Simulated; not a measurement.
# BaLi2Pt, r2SCAN: a self-consistent calculation at fixed positions

Program: an electronic-structure code (development build), plane waves with its own PAW datasets. The cell is disordered. It was generated, and needn't be a real material.

## Input

Lengths are in Å, energies in eV and positions fractional. Keys for the starting density, mixing and convergence are left out.

```yaml
crystal:
  lattice:
    - [5.036947, -0.391639, 0.408077]
    - [-0.022337, 4.730501, 0.323658]
    - [-0.034398, 0.740308, 3.453755]
  atoms:
    - { symbol: Ba, position: [0.516543, 0.464949, 0.955452] }
    - { symbol: Li, position: [0.701486, 0.926117, 0.267278] }
    - { symbol: Li, position: [0.999923, 0.302614, 0.386589] }
    - { symbol: Pt, position: [0.077102, 0.754143, 0.596796] }
kpoints:
  mp_grid: { grid: [4, 4, 5], shift: [0.5, 0.0, 0.0] }
magnetization:
  spin_polarized: false
scf:
  occupations: { method: methfessel_paxton, width: 0.2205 }
  lower_state_search: "off"
hamiltonian:
  pseudopotentials: { kind: paw }
  xc: r2scan
basis:
  ecutwfc: 500
```

## Result

- Free energy: -18911.0620 eV per cell, -4727.7655 eV per atom (its zero depends on the PAW datasets)
- Energy extrapolated to zero smearing: -18911.0624 eV per cell
- Valence electrons: 34
- k-points at the start of the run: 40
- Spin: not polarised

Electrons near each atom are the smooth valence density's integral over a sphere (radii in Å: Ba 1.40, Li 1.40, Pt 1.40). The spheres may overlap, only waves up to 11 Å⁻¹ are summed, and the values aren't ionic charges.

| Atom | Electrons |
|---|---|
| Ba 1 | 7.53 |
| Li 2 | 2.97 |
| Li 3 | 2.97 |
| Pt 4 | 16.97 |

Long-wave Fourier components of the smooth valence density, as its integral over the cell times exp(-iG·r), in electrons:

| h k l | d, Å | Re | Im |
|---|---|---|---|
| 1 0 0 | 5.039 | 8.63 | -4.06 |
| 0 1 0 | 4.537 | -4.08 | 12.0 |
| 1 -1 0 | 3.543 | -1.79 | -8.75 |
| 0 0 1 | 3.385 | -7.74 | 4.93 |
| 1 1 0 | 3.223 | 7.47 | 10.2 |
| 0 1 1 | 3.174 | -10.1 | -11.0 |
| 1 0 1 | 2.916 | -7.72 | 7.93 |
| 1 0 -1 | 2.715 | -15.2 | 0.22 |
| 1 1 1 | 2.693 | -5.43 | -0.66 |
| 1 -1 -1 | 2.679 | -1.45 | 6.50 |
| 2 0 0 | 2.519 | 7.66 | -8.73 |
| 0 1 -1 | 2.408 | 3.10 | -4.81 |
| 2 -1 0 | 2.297 | -9.97 | -2.59 |
| 0 2 0 | 2.269 | -6.47 | 3.22 |

This state isn't known to be the ground state.
